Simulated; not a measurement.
# BH2Cl, revPBE0: a self-consistent calculation at fixed positions

Program: an electronic-structure code (development build), plane waves with its own PAW datasets. The system is an isolated atom, molecule or cluster in a periodic box.

## Input

Lengths are in Å, energies in eV and positions fractional. Keys for the starting density, mixing and convergence are left out.

```yaml
crystal:
  lattice:
    - [12.337106, 0.0, 0.0]
    - [0.0, 13.137344, 0.0]
    - [0.0, 0.0, 12.789235]
  atoms:
    - { symbol: B, position: [0.474890862, 0.493963198, 0.505162569] }
    - { symbol: H, position: [0.440083586, 0.51486029, 0.424525627] }
    - { symbol: Cl, position: [0.559916414, 0.586723333, 0.575474373] }
    - { symbol: H, position: [0.460518165, 0.413276667, 0.540759361] }
kpoints:
  mp_grid: { grid: [1, 1, 1], shift: [0, 0, 0] }
magnetization:
  spin_polarized: false
scf:
  occupations: { method: gaussian, width: 0.0277 }
hamiltonian:
  pseudopotentials: { kind: paw }
  xc: revpbe0
basis:
  ecutwfc: 420
```

## Result

- Free energy: -1271.9496 eV per cell, -317.9874 eV per atom (its zero depends on the PAW datasets)
- Valence electrons: 12
- k-points at the start of the run: 1
- Spin: not polarised

Electrons near each atom are the smooth valence density's integral over a sphere (radii in Å: B 1.15, H 0.66, Cl 1.28). The spheres may overlap, only waves up to 11 Å⁻¹ are summed, and the values aren't ionic charges.

| Atom | Electrons |
|---|---|
| B 1 | 3.15 |
| H 2 | 0.84 |
| Cl 3 | 6.28 |
| H 4 | 0.82 |

Long-wave Fourier components of the smooth valence density, as its integral over the cell times exp(-iG·r), in electrons:

| h k l | d, Å | Re | Im |
|---|---|---|---|
| 0 1 0 | 13.137 | -10.4 | 3.03 |
| 0 0 1 | 12.789 | -10.6 | 3.01 |
| 1 0 0 | 12.337 | -10.9 | 1.48 |
| 0 1 1 | 9.164 | 7.89 | -4.96 |
| 0 1 -1 | 9.164 | 10.6 | -0.10 |
| 1 1 0 | 8.993 | 8.13 | -3.78 |
| 1 -1 0 | 8.993 | 10.8 | 1.56 |
| 1 0 1 | 8.879 | 8.49 | -3.88 |
| 1 0 -1 | 8.879 | 10.9 | 1.50 |
| 1 1 1 | 7.356 | -5.03 | 4.71 |
| 1 1 -1 | 7.356 | -9.49 | 1.51 |
| 1 -1 1 | 7.356 | -9.81 | 1.40 |
| 1 -1 -1 | 7.356 | -9.43 | -4.10 |
| 0 2 0 | 6.569 | 6.55 | -4.57 |

This state isn't known to be the ground state.
